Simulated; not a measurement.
# GeS4Ag2Ba, a composed functional: a self-consistent calculation at fixed positions

Program: an electronic-structure code (development build), plane waves with its own PAW datasets. The cell is a crystal's, with a point defect. It was generated, and needn't be a real material.

## Input

Lengths are in Å, energies in eV and positions fractional. Keys for the starting density, mixing and convergence are left out.

```yaml
crystal:
  lattice:
    - [-3.11516, 3.174885, 3.70408]
    - [3.364939, -3.279953, 4.0063]
    - [3.345717, 3.51051, -3.793566]
  atoms:
    - { symbol: Ge, position: [0.504382, 0.507039, 0.003478] }
    - { symbol: S, position: [0.744057, 0.243483, 0.492608] }
    - { symbol: Ag, position: [0.252025, 0.747422, 0.499697] }
    - { symbol: S, position: [0.534032, 0.533525, 0.376514] }
    - { symbol: S, position: [0.466509, 0.840255, 0.998645] }
    - { symbol: S, position: [0.151568, 0.15344, 0.61869] }
    - { symbol: Ag, position: [0.851305, 0.463764, 0.002049] }
    - { symbol: Ba, position: [0.00143, 0.010985, 0.012696] }
kpoints:
  mp_grid: { grid: [4, 4, 4], shift: [0.5, 0.5, 0.5] }
magnetization:
  spin_polarized: false
scf:
  occupations: { method: gaussian, width: 0.0164 }
  lower_state_search: "off"
hamiltonian:
  pseudopotentials: { kind: paw }
  xc:
    exchange: { pbe: { weight: 1.0, kappa: 0.779, mu: 0.2547 } }
    correlation: pbe
basis:
  ecutwfc: 420
```

## Result

- Free energy: -29162.1937 eV per cell, -3645.2742 eV per atom (its zero depends on the PAW datasets)
- Energy extrapolated to zero smearing: -29162.1936 eV per cell
- Valence electrons: 86
- k-points at the start of the run: 32
- Spin: not polarised

Electrons near each atom are the smooth valence density's integral over a sphere (radii in Å: Ge 1.40, S 1.32, Ag 1.40, Ba 1.40). The spheres may overlap, only waves up to 11 Å⁻¹ are summed, and the values aren't ionic charges.

| Atom | Electrons |
|---|---|
| Ge 1 | 13.93 |
| S 2 | 5.16 |
| Ag 3 | 18.13 |
| S 4 | 5.44 |
| S 5 | 5.52 |
| S 6 | 5.36 |
| Ag 7 | 18.47 |
| Ba 8 | 7.38 |

Long-wave Fourier components of the smooth valence density, as the integral over the cell of the density times exp(-iG·r), in electrons:

| h k l | d, Å | Re | Im |
|---|---|---|---|
| 0 1 0 | 5.220 | -20.9 | 9.31 |
| 0 1 -1 | 5.118 | -20.4 | -14.2 |
| 1 0 0 | 4.967 | -2.44 | -2.06 |
| 0 0 1 | 4.898 | 11.7 | -1.29 |
| 1 0 -1 | 4.892 | -2.26 | 21.6 |
| 1 -1 0 | 4.566 | -8.95 | -6.16 |
| 1 1 -1 | 3.848 | -12.0 | -10.9 |
| 1 -1 -1 | 3.344 | 14.1 | -6.33 |
| 1 -1 1 | 3.336 | 13.8 | -6.98 |
| 1 1 0 | 3.064 | 24.2 | -18.8 |
| 0 2 -1 | 3.042 | 36.8 | 12.8 |
| 1 1 -2 | 2.989 | 23.7 | -17.7 |
| 0 1 1 | 2.904 | -14.5 | -6.41 |
| 1 0 1 | 2.855 | 1.32 | 22.9 |

This state isn't known to be the ground state.
